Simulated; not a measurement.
# O10La3Re2, PBEsol: a self-consistent calculation at fixed positions

Program: an electronic-structure code (development build), plane waves with its own PAW datasets. The cell is a slab in vacuum. It was generated, and needn't be a real material.

## Input

Lengths are in Å, energies in eV and positions fractional. Keys for the starting density, mixing and convergence are left out.

```yaml
crystal:
  lattice:
    - [7.888153, 0.0, 0.0]
    - [0.085131, 7.181411, 0.0]
    - [0.0, 0.0, 20.04364827]
  atoms:
    - { symbol: O, position: [0.431204, 0.631709, 0.48619119] }
    - { symbol: O, position: [0.962139, 0.663241, 0.55262198] }
    - { symbol: O, position: [0.455854, 0.925792, 0.57592551] }
    - { symbol: O, position: [0.957712, 0.310308, 0.45788581] }
    - { symbol: La, position: [0.696696, 0.537345, 0.42407449] }
    - { symbol: La, position: [0.213444, 0.525538, 0.4289005] }
    - { symbol: O, position: [0.679589, 0.885911, 0.48268794] }
    - { symbol: O, position: [0.20803, 0.375662, 0.55944286] }
    - { symbol: O, position: [0.736886, 0.39724, 0.55284797] }
    - { symbol: O, position: [0.194571, 0.88829, 0.48392863] }
    - { symbol: La, position: [0.931422, 0.998025, 0.43269226] }
    - { symbol: Re, position: [0.458953, 0.922461, 0.47997014] }
    - { symbol: Re, position: [0.955433, 0.360371, 0.56538581] }
    - { symbol: O, position: [0.442055, 0.207164, 0.48059667] }
    - { symbol: O, position: [0.948395, 0.12075, 0.55981669] }
kpoints:
  mp_grid: { grid: [3, 3, 1], shift: [0.0, 0.0, 0.0] }
magnetization:
  spin_polarized: false
scf:
  occupations: { method: fermi_dirac }
  lower_state_search: "off"
hamiltonian:
  pseudopotentials: { kind: paw }
  xc: pbesol
efield:
  axis: 3
  dipole_correction: true
basis:
  ecutwfc: 420
```

## Result

- Free energy: -45557.6112 eV per cell, -3037.1741 eV per atom (its zero depends on the PAW datasets)
- Energy extrapolated to zero smearing: -45557.4140 eV per cell
- Valence electrons: 123
- k-points at the start of the run: 5
- Spin: not polarised

Electrons near each atom are the smooth valence density's integral over a sphere (radii in Å: O 0.95, La 1.40, Re 1.40). The spheres may overlap, only waves up to 11 Å⁻¹ are summed, and the values aren't ionic charges.

| Atom | Electrons |
|---|---|
| O 1 | 5.60 |
| O 2 | 5.35 |
| O 3 | 5.38 |
| O 4 | 5.59 |
| La 5 | 8.05 |
| La 6 | 8.15 |
| O 7 | 5.76 |
| O 8 | 5.44 |
| O 9 | 5.66 |
| O 10 | 5.50 |
| La 11 | 8.18 |
| Re 12 | 14.10 |
| Re 13 | 14.49 |
| O 14 | 5.41 |
| O 15 | 5.70 |

Long-wave Fourier components of the smooth valence density, as the integral over the cell of the density times exp(-iG·r), in electrons:

| h k l | d, Å | Re | Im |
|---|---|---|---|
| 0 0 1 | 20.044 | -114 | -2.60 |
| 0 0 2 | 10.022 | 90.8 | 3.50 |
| 1 0 0 | 7.888 | 8.11 | 2.21 |
| 1 0 1 | 7.340 | -6.61 | 3.64 |
| 1 0 -1 | 7.340 | -5.76 | -6.55 |
| 0 1 0 | 7.181 | -3.28 | -3.12 |
| 0 1 1 | 6.761 | 8.36 | 1.49 |
| 0 1 -1 | 6.761 | -4.90 | 3.53 |
| 0 0 3 | 6.681 | -59.9 | -2.82 |
| 1 0 2 | 6.198 | 2.25 | -10.2 |
| 1 0 -2 | 6.198 | -0.25 | 9.25 |
| 0 1 2 | 5.837 | -9.31 | 2.14 |
| 0 1 -2 | 5.837 | 13.9 | -3.51 |
| 1 1 0 | 5.342 | -9.66 | -22.5 |

This state isn't known to be the ground state.
